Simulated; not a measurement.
# Ga2Cl6, B3LYP: a self-consistent calculation at fixed positions

Program: an electronic-structure code (development build), plane waves with its own PAW datasets. The system is an isolated atom, molecule or cluster in a periodic box.

## Input

Lengths are in Å, energies in eV and positions fractional. Keys for the starting density, mixing and convergence are left out.

```yaml
crystal:
  lattice:
    - [17.132298, 0.0, 0.0]
    - [0.0, 17.132298, 0.0]
    - [0.0, 0.0, 17.132298]
  atoms:
    - { symbol: Ga, position: [0.5, 0.5, 0.5] }
    - { symbol: Cl, position: [0.418368136, 0.578968334, 0.556862517] }
    - { symbol: Cl, position: [0.465867639, 0.422045299, 0.405794407] }
    - { symbol: Cl, position: [0.568182485, 0.428570561, 0.596931838] }
    - { symbol: Cl, position: [0.613036407, 0.570035694, 0.461502833] }
    - { symbol: Ga, position: [0.681218892, 0.498606255, 0.558434671] }
    - { symbol: Cl, position: [0.762850756, 0.419637921, 0.501572154] }
    - { symbol: Cl, position: [0.715351253, 0.576560956, 0.652640265] }
kpoints:
  mp_grid: { grid: [1, 1, 1], shift: [0, 0, 0] }
magnetization:
  spin_polarized: false
scf:
  occupations: { method: fermi_dirac }
hamiltonian:
  pseudopotentials: { kind: paw }
  xc: b3lyp
basis:
  ecutwfc: 420
```

## Result

- Free energy: -14102.1773 eV per cell, -1762.7722 eV per atom (its zero depends on the PAW datasets)
- Valence electrons: 68
- k-points at the start of the run: 1
- Spin: not polarised

Electrons near each atom are the smooth valence density's integral over a sphere (radii in Å: Ga 1.40, Cl 1.28). The spheres may overlap, only waves up to 11 Å⁻¹ are summed, and the values aren't ionic charges.

| Atom | Electrons |
|---|---|
| Ga 1 | 12.15 |
| Cl 2 | 6.19 |
| Cl 3 | 6.19 |
| Cl 4 | 6.21 |
| Cl 5 | 6.21 |
| Ga 6 | 12.15 |
| Cl 7 | 6.19 |
| Cl 8 | 6.19 |

Long-wave Fourier components of the smooth valence density, as its integral over the cell times exp(-iG·r), in electrons:

| h k l | d, Å | Re | Im |
|---|---|---|---|
| 0 0 1 | 17.132 | -59.8 | 11.1 |
| 0 1 0 | 17.132 | -62.0 | -0.27 |
| 1 0 0 | 17.132 | -43.1 | 27.5 |
| 0 1 1 | 12.114 | 51.7 | -9.35 |
| 0 1 -1 | 12.114 | 57.8 | 11.0 |
| 1 0 1 | 12.114 | 28.8 | -27.0 |
| 1 0 -1 | 12.114 | 48.2 | -19.6 |
| 1 1 0 | 12.114 | 40.1 | -25.4 |
| 1 -1 0 | 12.114 | 39.0 | -25.2 |
| 1 1 1 | 9.891 | -27.0 | 25.1 |
| 1 1 -1 | 9.891 | -47.4 | 19.0 |
| 1 -1 1 | 9.891 | -26.2 | 24.7 |
| 1 -1 -1 | 9.891 | -41.5 | 17.1 |
| 0 0 2 | 8.566 | 40.5 | -15.6 |

This state isn't known to be the ground state.
